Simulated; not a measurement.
# PrB2, r2SCAN: a self-consistent calculation at fixed positions

Program: an electronic-structure code (development build), plane waves with its own PAW datasets. The cell is a known structure type with other elements put in, then strained and with its atoms displaced. It was generated, and needn't be a real material.

## Input

Lengths are in Å, energies in eV and positions fractional. Keys for the starting density, mixing and convergence are left out.

```yaml
crystal:
  lattice:
    - [-0.001643, 2.716092, 2.769182]
    - [2.752695, -0.079631, 2.847171]
    - [2.676428, 2.717813, -0.003364]
  atoms:
    - { symbol: Pr, position: [0.010733, 0.043638, 0.966145] }
    - { symbol: B, position: [0.222827, 0.278488, 0.246982] }
    - { symbol: B, position: [0.743693, 0.722973, 0.793025] }
kpoints:
  mp_grid: { grid: [6, 6, 6], shift: [0.5, 0.5, 0.0] }
magnetization:
  spin_polarized: false
scf:
  occupations: { method: fermi_dirac }
  lower_state_search: standard
hamiltonian:
  pseudopotentials: { kind: paw }
  xc: r2scan
basis:
  ecutwfc: 500
```

## Result

- Free energy: -7257.1043 eV per cell, -2419.0348 eV per atom (its zero depends on the PAW datasets)
- Energy extrapolated to zero smearing: -7257.0162 eV per cell
- Valence electrons: 19
- k-points at the start of the run: 108
- Spin: not polarised

Electrons near each atom are the smooth valence density's integral over a sphere (radii in Å: Pr 1.40, B 1.15). The spheres may overlap, only waves up to 11 Å⁻¹ are summed, and the values aren't ionic charges.

| Atom | Electrons |
|---|---|
| Pr 1 | 11.03 |
| B 2 | 2.72 |
| B 3 | 2.72 |

Long-wave Fourier components of the smooth valence density, as its integral over the cell times exp(-iG·r), in electrons:

| h k l | d, Å | Re | Im |
|---|---|---|---|
| 0 1 0 | 3.277 | 5.48 | -1.72 |
| 1 0 0 | 3.158 | 6.13 | -0.39 |
| 0 0 1 | 3.157 | 6.24 | 1.22 |
| 1 1 1 | 3.153 | 5.77 | -0.77 |
| 1 1 0 | 2.808 | 2.32 | -1.96 |
| 1 0 1 | 2.755 | 2.51 | 0.76 |
| 0 1 1 | 2.714 | 2.47 | -0.01 |
| 0 1 -1 | 1.995 | 2.80 | -0.91 |
| 1 2 1 | 1.978 | 2.81 | -0.84 |
| 1 -1 0 | 1.961 | 2.84 | 0.52 |
| 2 1 1 | 1.939 | 2.74 | -0.32 |
| 1 0 -1 | 1.926 | 2.63 | -0.36 |
| 1 1 2 | 1.907 | 2.59 | 0.04 |
| 1 2 0 | 1.716 | 0.99 | -0.66 |

This state isn't known to be the ground state.
